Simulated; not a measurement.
# SCs2, RPBE with spin-orbit coupling: a self-consistent calculation at fixed positions

Program: an electronic-structure code (development build), plane waves with its own PAW datasets. The cell is a known structure type with other elements put in, at an estimated volume. It was generated, and needn't be a real material.

## Input

Lengths are in Å, energies in eV and positions fractional. Keys for the starting density, mixing and convergence are left out.

```yaml
crystal:
  lattice:
    - [0.0, 3.977264, 3.977264]
    - [3.977264, 0.0, 3.977264]
    - [3.977264, 3.977264, 0.0]
  atoms:
    - { symbol: S, position: [0.0, 0.0, 0.0] }
    - { symbol: Cs, position: [0.25, 0.25, 0.25] }
    - { symbol: Cs, position: [0.75, 0.75, 0.75] }
kpoints:
  mp_grid: { grid: [4, 4, 4], shift: [0.0, 0.0, 0.0] }
magnetization:
  noncollinear: true
  spin_orbit: true
scf:
  occupations: { method: cold, width: 0.0155 }
hamiltonian:
  pseudopotentials: { kind: paw_fr }
  xc: rpbe
basis:
  ecutwfc: 420
```

## Result

- Free energy: -12277.6284 eV per cell, -4092.5428 eV per atom (its zero depends on the PAW datasets)
- Energy extrapolated to zero smearing: -12277.6284 eV per cell
- Valence electrons: 24
- k-points at the start of the run: 8
- Spin: spinor wavefunctions, with every site's spin moment under 0.01 μB

Electrons near each atom are the smooth valence density's integral over a sphere (radii in Å: S 1.32, Cs 1.40). The spheres may overlap, only waves up to 11 Å⁻¹ are summed, and the values aren't ionic charges.

| Atom | Electrons |
|---|---|
| S 1 | 5.28 |
| Cs 2 | 6.72 |
| Cs 3 | 6.72 |

Long-wave Fourier components of the smooth valence density, as the integral over the cell of the density times exp(-iG·r), in electrons:

| h k l | d, Å | Re | Im |
|---|---|---|---|
| 0 0 1 | 4.593 | 4.68 | 0.00 |
| 0 1 0 | 4.593 | 4.68 | 0.00 |
| 1 0 0 | 4.593 | 4.68 | 0.00 |
| 1 1 1 | 4.593 | 4.68 | 0.00 |
| 0 1 1 | 3.977 | -5.33 | 0.00 |
| 1 0 1 | 3.977 | -5.33 | 0.00 |
| 1 1 0 | 3.977 | -5.33 | 0.00 |
| 0 1 -1 | 2.812 | 7.51 | 0.00 |
| 1 0 -1 | 2.812 | 7.51 | 0.00 |
| 1 1 2 | 2.812 | 7.51 | 0.00 |
| 1 2 1 | 2.812 | 7.51 | 0.00 |
| 1 -1 0 | 2.812 | 7.51 | 0.00 |
| 2 1 1 | 2.812 | 7.51 | 0.00 |
| 0 1 2 | 2.398 | 1.50 | 0.00 |

This state isn't known to be the ground state.
